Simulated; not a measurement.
# SnF2N2H4, PBE: a self-consistent calculation at fixed positions

Program: an electronic-structure code (development build), plane waves with its own PAW datasets. The cell is strained, with displaced atoms. It was generated, and needn't be a real material.

## Input

Lengths are in Å, energies in eV and positions fractional. Keys for the starting density, mixing and convergence are left out.

```yaml
crystal:
  lattice:
    - [4.2e-05, 3.250606, 0.012717]
    - [5.459256, -1.625234, 0.043136]
    - [1.349023, -0.018977, -4.861547]
  atoms:
    - { symbol: Sn, position: [0.005985, 0.001941, 0.998053] }
    - { symbol: F, position: [0.881565, 0.764318, 0.752332] }
    - { symbol: F, position: [0.119703, 0.236933, 0.246484] }
    - { symbol: "N", position: [0.609253, 0.209526, 0.771533] }
    - { symbol: "N", position: [0.395859, 0.78752, 0.22624] }
    - { symbol: H, position: [0.600309, 0.21723, 0.564574] }
    - { symbol: H, position: [0.395523, 0.780897, 0.435104] }
    - { symbol: H, position: [0.700744, 0.399421, 0.775401] }
    - { symbol: H, position: [0.303747, 0.598961, 0.223196] }
kpoints:
  mp_grid: { grid: [6, 4, 4], shift: [0.5, 0.0, 0.0] }
magnetization:
  spin_polarized: false
scf:
  occupations: { method: fermi_dirac }
  lower_state_search: "off"
hamiltonian:
  pseudopotentials: { kind: paw }
  xc: pbe
basis:
  ecutwfc: 420
```

## Result

- Free energy: -8475.5158 eV per cell, -941.7240 eV per atom (its zero depends on the PAW datasets)
- Energy extrapolated to zero smearing: -8475.5158 eV per cell
- Valence electrons: 42
- k-points at the start of the run: 48
- Spin: not polarised

Electrons near each atom are the smooth valence density's integral over a sphere (radii in Å: Sn 1.40, F 0.96, N 1.02, H 0.66). The spheres may overlap, only waves up to 11 Å⁻¹ are summed, and the values aren't ionic charges.

| Atom | Electrons |
|---|---|
| Sn 1 | 12.68 |
| F 2 | 6.72 |
| F 3 | 6.72 |
| N 4 | 5.34 |
| N 5 | 5.32 |
| H 6 | 0.91 |
| H 7 | 0.90 |
| H 8 | 0.90 |
| H 9 | 0.92 |

Long-wave Fourier components of the smooth valence density, as its integral over the cell times exp(-iG·r), in electrons:

| h k l | d, Å | Re | Im |
|---|---|---|---|
| 0 1 0 | 5.274 | 13.6 | -0.11 |
| 0 0 1 | 4.873 | 11.2 | 0.14 |
| 0 1 1 | 4.155 | 6.87 | 0.15 |
| 0 1 -1 | 3.191 | 11.5 | -0.31 |
| 1 0 0 | 3.108 | 9.66 | -0.26 |
| 1 -1 0 | 3.104 | 9.75 | -0.07 |
| 1 -1 -1 | 2.724 | -4.60 | -0.08 |
| 1 0 1 | 2.706 | -4.67 | -0.13 |
| 0 2 0 | 2.637 | -8.97 | -0.21 |
| 0 2 1 | 2.620 | 7.57 | -0.03 |
| 1 0 -1 | 2.542 | 18.5 | -0.47 |
| 1 -1 1 | 2.525 | 18.3 | -0.13 |
| 0 1 2 | 2.468 | 6.20 | 0.10 |
| 0 0 2 | 2.437 | -8.66 | 0.01 |

This state isn't known to be the ground state.
